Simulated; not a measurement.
# Ni3B, r2SCAN: a self-consistent calculation at fixed positions

Program: an electronic-structure code (development build), plane waves with its own PAW datasets. The cell is a known structure type with other elements put in, at an estimated volume. It was generated, and needn't be a real material.

## Input

Lengths are in Å, energies in eV and positions fractional. Keys for the starting density, mixing and convergence are left out.

```yaml
crystal:
  lattice:
    - [3.258118, 0.0, 0.0]
    - [0.0, 3.258118, 0.0]
    - [0.0, 0.0, 3.258118]
  atoms:
    - { symbol: Ni, position: [0.0, 0.5, 0.5] }
    - { symbol: Ni, position: [0.5, 0.0, 0.5] }
    - { symbol: Ni, position: [0.5, 0.5, 0.0] }
    - { symbol: B, position: [0.0, 0.0, 0.0] }
kpoints:
  mp_grid: { grid: [6, 6, 6], shift: [0.0, 0.0, 0.0] }
magnetization:
  spin_polarized: false
scf:
  occupations: { method: tetrahedron }
  lower_state_search: "off"
hamiltonian:
  pseudopotentials: { kind: paw }
  xc: r2scan
basis:
  ecutwfc: 500
```

## Result

- Free energy: -17691.7443 eV per cell, -4422.9361 eV per atom (its zero depends on the PAW datasets)
- Valence electrons: 57
- k-points at the start of the run: 20
- Spin: not polarised

Electrons near each atom are the smooth valence density's integral over a sphere (radii in Å: Ni 1.38, B 1.15). The spheres may overlap, only waves up to 11 Å⁻¹ are summed, and the values aren't ionic charges.

| Atom | Electrons |
|---|---|
| Ni 1 | 18.49 |
| Ni 2 | 18.49 |
| Ni 3 | 18.49 |
| B 4 | 2.81 |

Long-wave Fourier components of the smooth valence density, as the integral over the cell of the density times exp(-iG·r), in electrons:

| h k l | d, Å | Re | Im |
|---|---|---|---|
| 0 0 1 | 3.258 | -12.7 | 0.00 |
| 0 1 0 | 3.258 | -12.7 | 0.00 |
| 1 0 0 | 3.258 | -12.7 | 0.00 |
| 0 1 1 | 2.304 | -10.9 | 0.00 |
| 0 1 -1 | 2.304 | -10.9 | 0.00 |
| 1 0 1 | 2.304 | -10.9 | 0.00 |
| 1 0 -1 | 2.304 | -10.9 | 0.00 |
| 1 1 0 | 2.304 | -10.9 | 0.00 |
| 1 -1 0 | 2.304 | -10.9 | 0.00 |
| 1 1 1 | 1.881 | 30.0 | 0.00 |
| 1 1 -1 | 1.881 | 30.0 | 0.00 |
| 1 -1 1 | 1.881 | 30.0 | 0.00 |
| 1 -1 -1 | 1.881 | 30.0 | 0.00 |
| 0 0 2 | 1.629 | 25.9 | 0.00 |

This state isn't known to be the ground state. Spin polarisation was switched off, and a magnetic state may lie much lower.
